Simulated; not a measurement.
# Ho4C8, PBE: a self-consistent calculation at fixed positions

Program: an electronic-structure code (development build), plane waves with its own PAW datasets. The cell is strained, with displaced atoms. It was generated, and needn't be a real material.

## Input

Lengths are in Å, energies in eV and positions fractional. Keys for the starting density, mixing and convergence are left out.

```yaml
crystal:
  lattice:
    - [-1.838657, 1.632568, 3.103652]
    - [5.626787, 1.736603, 3.10767]
    - [1.942692, 5.391738, -3.334712]
  atoms:
    - { symbol: Ho, position: [0.981414, 0.994324, 0.012071] }
    - { symbol: Ho, position: [0.483906, 0.514702, 0.981356] }
    - { symbol: Ho, position: [0.492802, 0.998518, 0.500396] }
    - { symbol: Ho, position: [0.006647, 0.491937, 0.494282] }
    - { symbol: C, position: [0.875057, 0.201449, 0.327343] }
    - { symbol: C, position: [0.375861, 0.715863, 0.291632] }
    - { symbol: C, position: [0.395419, 0.202284, 0.806282] }
    - { symbol: C, position: [0.913113, 0.687069, 0.811714] }
    - { symbol: C, position: [0.109745, 0.293642, 0.193095] }
    - { symbol: C, position: [0.623308, 0.770651, 0.21536] }
    - { symbol: C, position: [0.615849, 0.294125, 0.667843] }
    - { symbol: C, position: [0.125351, 0.792656, 0.702238] }
kpoints:
  mp_grid: { grid: [5, 3, 3], shift: [0.5, 0.5, 0.5] }
magnetization:
  spin_polarized: false
scf:
  occupations: { method: fermi_dirac }
  lower_state_search: "off"
hamiltonian:
  pseudopotentials: { kind: paw }
  xc: pbe
basis:
  ecutwfc: 420
```

## Result

- Free energy: -47274.7801 eV per cell, -3939.5650 eV per atom (its zero depends on the PAW datasets)
- Energy extrapolated to zero smearing: -47273.5345 eV per cell
- Valence electrons: 116
- k-points at the start of the run: 23
- Spin: not polarised

Electrons near each atom are the smooth valence density's integral over a sphere (radii in Å: Ho 1.40, C 1.06). The spheres may overlap, only waves up to 11 Å⁻¹ are summed, and the values aren't ionic charges.

| Atom | Electrons |
|---|---|
| Ho 1 | 18.96 |
| Ho 2 | 19.03 |
| Ho 3 | 19.02 |
| Ho 4 | 19.04 |
| C 5 | 3.86 |
| C 6 | 4.38 |
| C 7 | 3.87 |
| C 8 | 4.12 |
| C 9 | 3.82 |
| C 10 | 4.40 |
| C 11 | 3.90 |
| C 12 | 4.11 |

Long-wave Fourier components of the smooth valence density, as the integral over the cell of the density times exp(-iG·r), in electrons:

| h k l | d, Å | Re | Im |
|---|---|---|---|
| 0 1 0 | 6.432 | -0.47 | 1.69 |
| 0 0 1 | 6.303 | -0.98 | -0.13 |
| 0 1 1 | 5.185 | -0.14 | 1.22 |
| 0 1 -1 | 4.033 | -0.62 | 6.00 |
| 1 0 0 | 3.850 | 0.22 | -1.34 |
| 1 0 -1 | 3.663 | -0.39 | 3.75 |
| 1 1 0 | 3.512 | 0.39 | 1.43 |
| 0 2 0 | 3.216 | 39.2 | -1.06 |
| 1 -1 -1 | 3.209 | 42.7 | 2.77 |
| 0 2 1 | 3.202 | 0.87 | -2.91 |
| 1 1 -1 | 3.158 | 59.2 | 2.17 |
| 0 1 2 | 3.154 | -0.21 | -6.57 |
| 0 0 2 | 3.151 | 41.0 | 2.53 |
| 1 -1 0 | 3.128 | -1.32 | 3.99 |

This state isn't known to be the ground state. Spin polarisation was switched off, and a magnetic state may lie much lower.
